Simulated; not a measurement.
# NdRbO2, PBE: a self-consistent calculation at fixed positions

Program: an electronic-structure code (development build), plane waves with its own PAW datasets. The cell is disordered. It was generated, and needn't be a real material.

## Input

Lengths are in Å, energies in eV and positions fractional. Keys for the starting density, mixing and convergence are left out.

```yaml
crystal:
  lattice:
    - [3.751524, -0.132814, 0.910623]
    - [-0.310488, 4.625428, 0.404135]
    - [-0.257631, -0.4135, 4.677209]
  atoms:
    - { symbol: Nd, position: [0.064406, 0.237277, 0.37941] }
    - { symbol: Rb, position: [0.822152, 0.697961, 0.913873] }
    - { symbol: O, position: [0.554431, 0.179856, 0.976293] }
    - { symbol: O, position: [0.393636, 0.008536, 0.709489] }
kpoints:
  mp_grid: { grid: [5, 4, 4], shift: [0.0, 0.5, 0.0] }
magnetization:
  spin_polarized: false
scf:
  occupations: { method: fermi_dirac }
  lower_state_search: "off"
hamiltonian:
  pseudopotentials: { kind: paw }
  xc: pbe
basis:
  ecutwfc: 420
```

## Result

- Free energy: -11729.7244 eV per cell, -2932.4311 eV per atom (its zero depends on the PAW datasets)
- Energy extrapolated to zero smearing: -11729.3831 eV per cell
- Valence electrons: 35
- k-points at the start of the run: 40
- Spin: not polarised

Electrons near each atom are the smooth valence density's integral over a sphere (radii in Å: Nd 1.40, Rb 1.40, O 0.95). The spheres may overlap, only waves up to 11 Å⁻¹ are summed, and the values aren't ionic charges.

| Atom | Electrons |
|---|---|
| Nd 1 | 11.51 |
| Rb 2 | 7.62 |
| O 3 | 5.55 |
| O 4 | 5.52 |

Long-wave Fourier components of the smooth valence density, as its integral over the cell times exp(-iG·r), in electrons:

| h k l | d, Å | Re | Im |
|---|---|---|---|
| 0 1 0 | 4.638 | 6.48 | -8.89 |
| 0 0 1 | 4.621 | 2.19 | 2.47 |
| 1 0 0 | 3.784 | 1.28 | 0.11 |
| 0 1 1 | 3.303 | -7.53 | 8.59 |
| 0 1 -1 | 3.246 | 5.43 | 1.11 |
| 1 0 1 | 3.236 | -8.00 | 0.33 |
| 1 -1 0 | 3.055 | -0.39 | -3.29 |
| 1 1 0 | 2.823 | -9.59 | -3.59 |
| 1 -1 1 | 2.727 | 6.11 | -12.1 |
| 1 0 -1 | 2.694 | -4.56 | 12.9 |
| 1 1 1 | 2.586 | -3.07 | 5.03 |
| 1 -1 -1 | 2.401 | -8.32 | -3.37 |
| 0 2 0 | 2.319 | -5.46 | -5.38 |
| 0 0 2 | 2.311 | 1.89 | 6.10 |

This state isn't known to be the ground state.
